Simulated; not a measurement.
# Te6Rb2Hf2Au2, a composed functional: a self-consistent calculation at fixed positions

Program: an electronic-structure code (development build), plane waves with its own PAW datasets. The cell is a known structure type with other elements put in, at an estimated volume, with no exact symmetry. It was generated, and needn't be a real material.

## Input

Lengths are in Å, energies in eV and positions fractional. Keys for the starting density, mixing and convergence are left out.

```yaml
crystal:
  lattice:
    - [9.05350526, 0.05378324, -0.10559433]
    - [0.02520632, 4.20478269, -0.12745023]
    - [-4.12411237, -0.32953335, 9.82530775]
  atoms:
    - { symbol: Te, position: [0.101793, 0.781613, 0.863992] }
    - { symbol: Te, position: [0.907964, 0.245554, 0.143228] }
    - { symbol: Rb, position: [0.73681, 0.252971, 0.709017] }
    - { symbol: Rb, position: [0.259423, 0.738344, 0.272878] }
    - { symbol: Te, position: [0.452976, 0.261169, 0.139737] }
    - { symbol: Te, position: [0.556135, 0.756753, 0.878341] }
    - { symbol: Hf, position: [0.689822, 0.745474, 0.160022] }
    - { symbol: Hf, position: [0.305453, 0.270229, 0.838345] }
    - { symbol: Te, position: [0.736209, 0.728049, 0.427517] }
    - { symbol: Te, position: [0.265147, 0.258815, 0.56472] }
    - { symbol: Au, position: [0.073397, 0.771144, 0.607924] }
    - { symbol: Au, position: [0.925723, 0.266949, 0.400152] }
kpoints:
  mp_grid: { grid: [2, 4, 2], shift: [0.0, 0.5, 0.0] }
magnetization:
  spin_polarized: false
scf:
  occupations: { method: fermi_dirac }
  lower_state_search: "off"
hamiltonian:
  pseudopotentials: { kind: paw }
  xc:
    exchange: { pbe: { weight: 1.0, kappa: 1.014, mu: 0.2103 } }
    correlation: lda
basis:
  ecutwfc: 420
```

## Result

- Free energy: -106888.7587 eV per cell, -8907.3966 eV per atom (its zero depends on the PAW datasets)
- Energy extrapolated to zero smearing: -106888.7497 eV per cell
- Valence electrons: 204
- k-points at the start of the run: 8
- Spin: not polarised

Electrons near each atom are the smooth valence density's integral over a sphere (radii in Å: Te 1.40, Rb 1.40, Hf 1.40, Au 1.40). The spheres may overlap, only waves up to 11 Å⁻¹ are summed, and the values aren't ionic charges.

| Atom | Electrons |
|---|---|
| Te 1 | 14.30 |
| Te 2 | 14.28 |
| Rb 3 | 7.48 |
| Rb 4 | 7.50 |
| Te 5 | 14.33 |
| Te 6 | 14.34 |
| Hf 7 | 23.91 |
| Hf 8 | 23.85 |
| Te 9 | 14.30 |
| Te 10 | 14.23 |
| Au 11 | 17.92 |
| Au 12 | 17.94 |

Long-wave Fourier components of the smooth valence density, as its integral over the cell times exp(-iG·r), in electrons:

| h k l | d, Å | Re | Im |
|---|---|---|---|
| 0 0 1 | 9.763 | 6.82 | -1.61 |
| 1 0 0 | 8.306 | 6.85 | -0.11 |
| 1 0 -1 | 8.118 | -86.3 | -2.20 |
| 1 0 1 | 5.361 | 15.4 | 0.87 |
| 1 0 -2 | 5.210 | -3.69 | 1.09 |
| 0 0 2 | 4.881 | -12.3 | -0.74 |
| 2 0 -1 | 4.525 | -7.25 | -1.07 |
| 0 1 0 | 4.199 | -3.28 | -0.20 |
| 2 0 0 | 4.153 | -20.7 | -2.45 |
| 2 0 -2 | 4.059 | 18.2 | 1.82 |
| 0 1 -1 | 3.946 | -0.90 | -0.69 |
| 1 1 -1 | 3.789 | 22.0 | -1.50 |
| 0 1 1 | 3.774 | 4.28 | 6.27 |
| 1 -1 0 | 3.767 | 34.4 | -0.27 |

This state isn't known to be the ground state.
